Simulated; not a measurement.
# Si4Cu4Tb3, PBE: a self-consistent calculation at fixed positions

Program: an electronic-structure code (development build), plane waves with its own PAW datasets. The cell is a slab in vacuum. It was generated, and needn't be a real material.

## Input

Lengths are in Å, energies in eV and positions fractional. Keys for the starting density, mixing and convergence are left out.

```yaml
crystal:
  lattice:
    - [7.710432, 0.0, 0.0]
    - [2.712179, -5.815605, 0.0]
    - [0.0, 0.0, 14.531723]
  atoms:
    - { symbol: Si, position: [0.504406, 0.206479, 0.131205] }
    - { symbol: Si, position: [0.714376, 0.654305, 0.233215] }
    - { symbol: Cu, position: [0.711773, 0.432441, 0.118188] }
    - { symbol: Cu, position: [0.326336, 0.533937, 0.034459] }
    - { symbol: Cu, position: [0.70401, 0.837598, 0.106672] }
    - { symbol: Cu, position: [0.335601, 0.116164, 0.028226] }
    - { symbol: Si, position: [0.048508, 0.836701, 0.067858] }
    - { symbol: Si, position: [0.047931, 0.141379, 0.072595] }
    - { symbol: Tb, position: [0.342113, 0.86944, 0.159594] }
    - { symbol: Tb, position: [0.889137, 0.997259, 0.232229] }
    - { symbol: Tb, position: [0.122575, 0.479881, 0.197465] }
kpoints:
  mp_grid: { grid: [3, 3, 1], shift: [0.5, 0.5, 0.0] }
magnetization:
  spin_polarized: false
scf:
  occupations: { method: fermi_dirac }
  lower_state_search: "off"
hamiltonian:
  pseudopotentials: { kind: paw }
  xc: pbe
basis:
  ecutwfc: 420
```

## Result

- Free energy: -58854.7052 eV per cell, -5350.4277 eV per atom (its zero depends on the PAW datasets)
- Energy extrapolated to zero smearing: -58853.5080 eV per cell
- Valence electrons: 149
- k-points at the start of the run: 5
- Spin: not polarised

Electrons near each atom are the smooth valence density's integral over a sphere (radii in Å: Si 1.40, Cu 1.40, Tb 1.40). The spheres may overlap, only waves up to 11 Å⁻¹ are summed, and the values aren't ionic charges.

| Atom | Electrons |
|---|---|
| Si 1 | 3.56 |
| Si 2 | 3.51 |
| Cu 3 | 18.60 |
| Cu 4 | 18.54 |
| Cu 5 | 18.85 |
| Cu 6 | 18.75 |
| Si 7 | 3.90 |
| Si 8 | 3.89 |
| Tb 9 | 17.18 |
| Tb 10 | 17.00 |
| Tb 11 | 16.96 |

Long-wave Fourier components of the smooth valence density, as its integral over the cell times exp(-iG·r), in electrons:

| h k l | d, Å | Re | Im |
|---|---|---|---|
| 0 0 1 | 14.532 | 93.3 | -92.9 |
| 0 0 2 | 7.266 | 2.24 | -88.5 |
| 1 0 0 | 6.988 | -8.83 | -10.4 |
| 1 0 1 | 6.298 | -13.9 | -22.0 |
| 1 0 -1 | 6.298 | -26.7 | -9.29 |
| 1 1 0 | 5.848 | -8.02 | 3.32 |
| 0 1 0 | 5.816 | 2.74 | 9.88 |
| 1 1 1 | 5.425 | -7.88 | 0.15 |
| 1 1 -1 | 5.425 | -10.5 | -3.38 |
| 0 1 1 | 5.399 | 9.20 | -1.09 |
| 0 1 -1 | 5.399 | -14.3 | 6.69 |
| 1 0 2 | 5.037 | -25.6 | -9.60 |
| 1 0 -2 | 5.037 | -33.7 | -33.8 |
| 0 0 3 | 4.844 | -24.5 | -31.1 |

This state isn't known to be the ground state.
